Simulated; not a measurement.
# O7Be4Te, r2SCAN with spin-orbit coupling: a self-consistent calculation at fixed positions

Program: an electronic-structure code (development build), plane waves with its own PAW datasets. The cell matches entry 2106455 of the Crystallography Open Database, at 1.035 times its volume per atom.

## Input

Lengths are in Å, energies in eV and positions fractional. Keys for the starting density, mixing and convergence are left out.

```yaml
crystal:
  lattice:
    - [0.0, 3.83253, 3.83253]
    - [3.83253, 0.0, 3.83253]
    - [3.83253, 3.83253, 0.0]
  atoms:
    - { symbol: O, position: [0.75, 0.75, 0.75] }
    - { symbol: O, position: [0.7468, 0.2532, 0.2532] }
    - { symbol: O, position: [0.7468, 0.2532, 0.7468] }
    - { symbol: O, position: [0.2532, 0.7468, 0.7468] }
    - { symbol: O, position: [0.2532, 0.7468, 0.2532] }
    - { symbol: O, position: [0.7468, 0.7468, 0.2532] }
    - { symbol: O, position: [0.2532, 0.2532, 0.7468] }
    - { symbol: Be, position: [0.627, 0.627, 0.627] }
    - { symbol: Be, position: [0.119, 0.627, 0.627] }
    - { symbol: Be, position: [0.627, 0.627, 0.119] }
    - { symbol: Be, position: [0.627, 0.119, 0.627] }
    - { symbol: Te, position: [0.0, 0.0, 0.0] }
kpoints:
  mp_grid: { grid: [4, 4, 4], shift: [0.0, 0.0, 0.0] }
magnetization:
  noncollinear: true
  spin_orbit: true
scf:
  occupations: { method: fermi_dirac }
hamiltonian:
  pseudopotentials: { kind: paw_fr }
  xc: r2scan
basis:
  ecutwfc: 500
```

## Result

- Free energy: -11346.5778 eV per cell, -945.5482 eV per atom (its zero depends on the PAW datasets)
- Energy extrapolated to zero smearing: -11346.5778 eV per cell
- Valence electrons: 66
- k-points at the start of the run: 8
- Spin: spinor wavefunctions, with every site's spin moment under 0.01 μB

Electrons near each atom are the smooth valence density's integral over a sphere (radii in Å: O 0.95, Be 1.31, Te 1.40). The spheres may overlap, only waves up to 11 Å⁻¹ are summed, and the values aren't ionic charges.

| Atom | Electrons |
|---|---|
| O 1 | 5.99 |
| O 2 | 5.89 |
| O 3 | 5.89 |
| O 4 | 5.89 |
| O 5 | 5.89 |
| O 6 | 5.89 |
| O 7 | 5.89 |
| Be 8 | 4.29 |
| Be 9 | 4.29 |
| Be 10 | 4.29 |
| Be 11 | 4.29 |
| Te 12 | 15.08 |

Long-wave Fourier components of the smooth valence density, as the integral over the cell of the density times exp(-iG·r), in electrons:

| h k l | d, Å | Re | Im |
|---|---|---|---|
| 0 0 1 | 4.425 | 9.73 | 6.72 |
| 0 1 0 | 4.425 | 9.73 | 6.72 |
| 1 0 0 | 4.425 | 9.73 | 6.72 |
| 1 1 1 | 4.425 | 9.73 | -6.72 |
| 0 1 1 | 3.833 | 15.6 | 0.00 |
| 1 0 1 | 3.833 | 15.6 | 0.00 |
| 1 1 0 | 3.833 | 15.6 | 0.00 |
| 0 1 -1 | 2.710 | 4.05 | 0.00 |
| 1 0 -1 | 2.710 | 4.05 | 0.00 |
| 1 1 2 | 2.710 | 4.05 | 0.00 |
| 1 2 1 | 2.710 | 4.05 | 0.00 |
| 1 -1 0 | 2.710 | 4.05 | 0.00 |
| 2 1 1 | 2.710 | 4.05 | 0.00 |
| 0 1 2 | 2.311 | 7.69 | -3.49 |

This state isn't known to be the ground state.
